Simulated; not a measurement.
# Cu2S2Ni2O2, PBE: a self-consistent calculation at fixed positions

Program: an electronic-structure code (development build), plane waves with its own PAW datasets. The cell is a known structure type with other elements put in, then strained and with its atoms displaced. It was generated, and needn't be a real material.

## Input

Lengths are in Å, energies in eV and positions fractional. Keys for the starting density, mixing and convergence are left out.

```yaml
crystal:
  lattice:
    - [3.764302, 0.015163, -0.016915]
    - [0.015163, 3.835449, -0.001784]
    - [-0.038262, -0.004035, 8.555688]
  atoms:
    - { symbol: Cu, position: [0.733439, 0.307855, 0.503091], spin: 1, spin_axis: [1.0, 0.0, 0.0] }
    - { symbol: Cu, position: [0.225557, 0.719747, 0.512672], spin: 1, spin_axis: [-0.5, 0.86602, 0.0] }
    - { symbol: S, position: [0.322612, 0.233298, 0.382345] }
    - { symbol: S, position: [0.753184, 0.802083, 0.687905] }
    - { symbol: Ni, position: [0.276892, 0.789385, 0.000262], spin: 2, spin_axis: [-0.49999, -0.86603, 0.0] }
    - { symbol: Ni, position: [0.823305, 0.236821, 0.007438], spin: 2, spin_axis: [1.0, 1.0e-05, 0.0] }
    - { symbol: O, position: [0.233822, 0.197733, 0.921681] }
    - { symbol: O, position: [0.784523, 0.719077, 0.111582] }
kpoints:
  mp_grid: { grid: [5, 5, 2], shift: [0.5, 0.5, 0.5] }
magnetization:
  noncollinear: true
  spin_orbit: false
scf:
  occupations: { method: fermi_dirac }
hamiltonian:
  pseudopotentials: { kind: paw }
  xc: pbe
basis:
  ecutwfc: 420
```

## Result

- Free energy: -27863.2117 eV per cell, -3482.9015 eV per atom (its zero depends on the PAW datasets)
- Energy extrapolated to zero smearing: -27863.0710 eV per cell
- Valence electrons: 98
- k-points at the start of the run: 25
- Spin: spinor wavefunctions
- Total spin moment of the cell: about (1.8, -3.1, 0.0) μB

Electrons near each atom are the smooth valence density's integral over a sphere (radii in Å: Cu 1.40, S 1.32, Ni 1.38, O 0.95). The spheres may overlap, only waves up to 11 Å⁻¹ are summed, and the values aren't ionic charges. The spin moments are the program's own, under a smooth weight round each atom that overlaps its neighbours', so an atom can show some of a neighbour's spin and they needn't add up to the total.

| Atom | Electrons | Spin moment (x, y, z), μB |
|---|---|---|
| Cu 1 | 19.17 | 0.01, -0.02, 0.00 |
| Cu 2 | 18.84 | 0.01, -0.02, 0.00 |
| S 3 | 5.83 | 0.01, -0.01, 0.00 |
| S 4 | 5.20 | 0.02, -0.04, 0.00 |
| Ni 5 | 17.92 | 0.66, -1.15, 0.00 |
| Ni 6 | 17.95 | 0.65, -1.14, 0.00 |
| O 7 | 5.72 | 0.34, -0.58, 0.00 |
| O 8 | 5.49 | 0.26, -0.46, 0.00 |

Long-wave Fourier components of the smooth valence density, as its integral over the cell times exp(-iG·r), in electrons:

| h k l | d, Å | Re | Im |
|---|---|---|---|
| 0 0 1 | 8.555 | 1.44 | 1.32 |
| 0 0 2 | 4.278 | 64.3 | -4.34 |
| 0 1 0 | 3.835 | -1.61 | 0.38 |
| 1 0 0 | 3.764 | 4.96 | -0.94 |
| 0 1 -1 | 3.501 | 14.5 | -1.87 |
| 0 1 1 | 3.499 | 11.8 | 1.42 |
| 1 0 -1 | 3.457 | 3.58 | -1.54 |
| 1 0 1 | 3.434 | 7.43 | -0.75 |
| 0 1 -2 | 2.857 | -15.2 | -5.24 |
| 0 1 2 | 2.854 | 8.73 | -0.99 |
| 0 0 3 | 2.852 | 0.00 | 0.07 |
| 1 0 -2 | 2.838 | -6.20 | -2.00 |
| 1 0 2 | 2.813 | 15.1 | -6.86 |
| 1 1 0 | 2.697 | 38.1 | -8.97 |

This state isn't known to be the ground state.
